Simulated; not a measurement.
# Ti4O11Ba4, r2SCAN: a self-consistent calculation at fixed positions

Program: an electronic-structure code (development build), plane waves with its own PAW datasets. The cell is a crystal's, with a point defect. It was generated, and needn't be a real material.

## Input

Lengths are in Å, energies in eV and positions fractional. Keys for the starting density, mixing and convergence are left out.

```yaml
crystal:
  lattice:
    - [4.01992889, 4.01992889, 0.0]
    - [-4.01992889, 4.01992889, 0.0]
    - [0.0, 0.0, 8.03985779]
  atoms:
    - { symbol: Ti, position: [0.0, 0.0, 0.0] }
    - { symbol: Ti, position: [0.0, 0.0, 0.5] }
    - { symbol: Ti, position: [0.5, 0.5, 0.01512848] }
    - { symbol: Ti, position: [0.5, 0.5, 0.48487152] }
    - { symbol: O, position: [0.25, 0.75, 0.0] }
    - { symbol: O, position: [0.25, 0.75, 0.5] }
    - { symbol: O, position: [0.75, 0.25, 0.0] }
    - { symbol: O, position: [0.75, 0.25, 0.5] }
    - { symbol: O, position: [0.25, 0.25, 0.0] }
    - { symbol: O, position: [0.25, 0.25, 0.5] }
    - { symbol: O, position: [0.75, 0.75, 0.0] }
    - { symbol: O, position: [0.75, 0.75, 0.5] }
    - { symbol: O, position: [0.0, 0.0, 0.25] }
    - { symbol: O, position: [0.0, 0.0, 0.75] }
    - { symbol: O, position: [0.5, 0.5, 0.25] }
    - { symbol: Ba, position: [0.5, 0.0, 0.25] }
    - { symbol: Ba, position: [0.5, 0.0, 0.75] }
    - { symbol: Ba, position: [0.0, 0.5, 0.25] }
    - { symbol: Ba, position: [0.0, 0.5, 0.75] }
kpoints:
  mp_grid: { grid: [3, 3, 3], shift: [0.0, 0.0, 0.0] }
magnetization:
  spin_polarized: true
  initial_magnetization: 2.0
scf:
  occupations: { method: fermi_dirac }
hamiltonian:
  pseudopotentials: { kind: paw }
  xc: r2scan
basis:
  ecutwfc: 500
```

## Result

- Free energy: -40163.4147 eV per cell, -2113.8639 eV per atom (its zero depends on the PAW datasets)
- Energy extrapolated to zero smearing: -40163.3437 eV per cell
- Valence electrons: 154
- k-points at the start of the run: 6
- Spin: collinear
- Total spin moment of the cell: about -1.5 μB

Electrons near each atom are the smooth valence density's integral over a sphere (radii in Å: Ti 1.40, O 0.95, Ba 1.40). The spheres may overlap, only waves up to 11 Å⁻¹ are summed, and the values aren't ionic charges. The spin moments are the program's own, from other spheres that don't overlap.

| Atom | Electrons | Spin moment, μB |
|---|---|---|
| Ti 1 | 11.59 | -0.10 |
| Ti 2 | 11.59 | -0.10 |
| Ti 3 | 11.58 | -0.22 |
| Ti 4 | 11.58 | -0.22 |
| O 5 | 5.73 | 0.01 |
| O 6 | 5.73 | 0.01 |
| O 7 | 5.73 | 0.01 |
| O 8 | 5.73 | 0.01 |
| O 9 | 5.73 | 0.01 |
| O 10 | 5.73 | 0.01 |
| O 11 | 5.73 | 0.01 |
| O 12 | 5.73 | 0.01 |
| O 13 | 5.73 | 0.01 |
| O 14 | 5.73 | -0.01 |
| O 15 | 5.80 | -0.01 |
| Ba 16 | 7.44 | 0.00 |
| Ba 17 | 7.43 | -0.03 |
| Ba 18 | 7.44 | 0.00 |
| Ba 19 | 7.43 | -0.03 |

Long-wave Fourier components of the smooth valence density, as its integral over the cell times exp(-iG·r), in electrons:

| h k l | d, Å | Re | Im |
|---|---|---|---|
| 0 0 1 | 8.040 | 0.00 | -7.90 |
| 0 1 0 | 5.685 | 5.69 | 0.00 |
| 1 0 0 | 5.685 | 5.69 | 0.00 |
| 0 1 1 | 4.642 | 0.00 | 7.17 |
| 0 1 -1 | 4.642 | 0.00 | -7.17 |
| 1 0 1 | 4.642 | 0.00 | 7.17 |
| 1 0 -1 | 4.642 | 0.00 | -7.17 |
| 0 0 2 | 4.020 | 39.3 | 0.00 |
| 1 1 0 | 4.020 | 29.0 | 0.00 |
| 1 -1 0 | 4.020 | 29.0 | 0.00 |
| 1 1 1 | 3.595 | 0.00 | -6.49 |
| 1 1 -1 | 3.595 | 0.00 | 6.49 |
| 1 -1 1 | 3.595 | 0.00 | -6.49 |
| 1 -1 -1 | 3.595 | 0.00 | 6.49 |

This state isn't known to be the ground state.
